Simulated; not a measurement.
# K2Au8Cl4, PBE: a self-consistent calculation at fixed positions

Program: an electronic-structure code (development build), plane waves with its own PAW datasets. The cell is a known structure type with other elements put in, then strained and with its atoms displaced. It was generated, and needn't be a real material.

## Input

Lengths are in Å, energies in eV and positions fractional. Keys for the starting density, mixing and convergence are left out.

```yaml
crystal:
  lattice:
    - [-4.458731, 4.513828, 4.143012]
    - [4.478706, -4.47506, 4.122682]
    - [4.435525, 4.451854, -4.101073]
  atoms:
    - { symbol: K, position: [0.515052, 0.01921, 0.506769] }
    - { symbol: K, position: [0.997396, 0.515982, 0.543187] }
    - { symbol: Au, position: [0.280058, 0.244019, 0.29334] }
    - { symbol: Au, position: [0.822265, 0.057852, 0.026375] }
    - { symbol: Au, position: [0.853532, 0.907112, 0.687088] }
    - { symbol: Au, position: [0.015304, 0.730831, 0.993066] }
    - { symbol: Au, position: [0.700704, 0.41261, 0.03434] }
    - { symbol: Au, position: [0.261889, 0.222579, 0.644646] }
    - { symbol: Au, position: [0.478416, 0.706449, 0.010036] }
    - { symbol: Au, position: [0.576191, 0.588638, 0.285386] }
    - { symbol: Cl, position: [0.602311, 0.600716, 0.672673] }
    - { symbol: Cl, position: [0.381933, 0.125139, 0.962312] }
    - { symbol: Cl, position: [0.935072, 0.918991, 0.329976] }
    - { symbol: Cl, position: [0.087823, 0.405281, 0.982527] }
kpoints:
  mp_grid: { grid: [3, 3, 3], shift: [0.5, 0.5, 0.5] }
magnetization:
  spin_polarized: false
scf:
  occupations: { method: fermi_dirac }
  lower_state_search: "off"
hamiltonian:
  pseudopotentials: { kind: paw }
  xc: pbe
basis:
  ecutwfc: 420
```

## Result

- Free energy: -112585.6840 eV per cell, -8041.8346 eV per atom (its zero depends on the PAW datasets)
- Energy extrapolated to zero smearing: -112585.6309 eV per cell
- Valence electrons: 198
- k-points at the start of the run: 14
- Spin: not polarised

Electrons near each atom are the smooth valence density's integral over a sphere (radii in Å: K 1.40, Au 1.40, Cl 1.28). The spheres may overlap, only waves up to 11 Å⁻¹ are summed, and the values aren't ionic charges.

| Atom | Electrons |
|---|---|
| K 1 | 7.85 |
| K 2 | 7.81 |
| Au 3 | 17.78 |
| Au 4 | 17.78 |
| Au 5 | 17.94 |
| Au 6 | 17.69 |
| Au 7 | 17.90 |
| Au 8 | 17.79 |
| Au 9 | 17.79 |
| Au 10 | 17.99 |
| Cl 11 | 6.29 |
| Cl 12 | 6.27 |
| Cl 13 | 6.23 |
| Cl 14 | 6.11 |

Long-wave Fourier components of the smooth valence density, as its integral over the cell times exp(-iG·r), in electrons:

| h k l | d, Å | Re | Im |
|---|---|---|---|
| 1 -1 0 | 6.338 | 56.0 | -2.59 |
| 0 0 1 | 6.305 | 33.2 | -6.16 |
| 1 0 0 | 6.106 | -5.42 | 14.6 |
| 0 1 0 | 6.076 | -2.22 | 1.65 |
| 0 1 -1 | 6.049 | -5.59 | -1.81 |
| 1 0 -1 | 6.046 | 5.47 | 4.00 |
| 1 -1 1 | 4.483 | -22.0 | -3.54 |
| 1 -1 -1 | 4.457 | -17.2 | 8.77 |
| 1 1 -1 | 4.133 | 55.3 | 10.9 |
| 2 -1 0 | 3.619 | -21.8 | -15.2 |
| 1 0 1 | 3.613 | 1.95 | 36.6 |
| 1 -2 1 | 3.601 | 3.32 | 24.2 |
| 1 -2 0 | 3.600 | 18.8 | 23.6 |
| 0 1 1 | 3.600 | -12.3 | 30.7 |

This state isn't known to be the ground state.
